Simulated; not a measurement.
# Na2Yb2Se4, a composed functional: a self-consistent calculation at fixed positions

Program: an electronic-structure code (development build), plane waves with its own PAW datasets. The cell is strained, with displaced atoms. It was generated, and needn't be a real material.

## Input

Lengths are in Å, energies in eV and positions fractional. Keys for the starting density, mixing and convergence are left out.

```yaml
crystal:
  lattice:
    - [6.133397, 3.547117, 0.003678]
    - [-2.043509, 3.545461, 0.001062]
    - [2.046698, 1.185758, 6.983392]
  atoms:
    - { symbol: Na, position: [0.046575, 0.995311, 0.004256] }
    - { symbol: Na, position: [0.534628, 0.473435, 0.060633] }
    - { symbol: Yb, position: [0.978923, 0.504642, 0.566828] }
    - { symbol: Yb, position: [0.520049, 0.973371, 0.503243] }
    - { symbol: Se, position: [0.222954, 0.484364, 0.760283] }
    - { symbol: Se, position: [0.733576, 0.050747, 0.749459] }
    - { symbol: Se, position: [0.234239, 0.954912, 0.276185] }
    - { symbol: Se, position: [0.695635, 0.594253, 0.281959] }
kpoints:
  mp_grid: { grid: [3, 5, 3], shift: [0.0, 0.5, 0.0] }
magnetization:
  spin_polarized: false
scf:
  occupations: { method: fermi_dirac }
  lower_state_search: standard
hamiltonian:
  pseudopotentials: { kind: paw }
  xc: { exchange: r2scan, correlation: pbe }
basis:
  ecutwfc: 500
```

## Result

- Free energy: -52506.5805 eV per cell, -6563.3226 eV per atom (its zero depends on the PAW datasets)
- Energy extrapolated to zero smearing: -52506.3751 eV per cell
- Valence electrons: 130
- k-points at the start of the run: 23
- Spin: not polarised

Electrons near each atom are the smooth valence density's integral over a sphere (radii in Å: Na 1.40, Yb 1.40, Se 1.40). The spheres may overlap, only waves up to 11 Å⁻¹ are summed, and the values aren't ionic charges.

| Atom | Electrons |
|---|---|
| Na 1 | 8.30 |
| Na 2 | 8.44 |
| Yb 3 | 21.99 |
| Yb 4 | 22.12 |
| Se 5 | 15.18 |
| Se 6 | 15.24 |
| Se 7 | 15.04 |
| Se 8 | 15.37 |

Long-wave Fourier components of the smooth valence density, as its integral over the cell times exp(-iG·r), in electrons:

| h k l | d, Å | Re | Im |
|---|---|---|---|
| 0 0 1 | 6.982 | -30.4 | 6.53 |
| 1 0 0 | 6.710 | -2.69 | 4.29 |
| 1 0 1 | 5.871 | 1.55 | 7.88 |
| 1 0 -1 | 4.209 | 4.29 | -20.4 |
| 0 1 0 | 4.092 | 0.93 | 8.26 |
| 1 0 2 | 3.608 | 1.54 | -5.56 |
| 0 1 1 | 3.531 | 12.9 | -13.0 |
| 0 1 -1 | 3.530 | -15.7 | 0.29 |
| 1 1 0 | 3.496 | -20.7 | -4.19 |
| 2 0 1 | 3.494 | -24.2 | -2.32 |
| 1 -1 0 | 3.492 | -19.5 | 1.45 |
| 0 0 2 | 3.491 | -4.67 | -9.15 |
| 1 1 1 | 3.360 | 1.82 | -7.26 |
| 1 -1 1 | 3.355 | 2.64 | -25.9 |

This state isn't known to be the ground state.
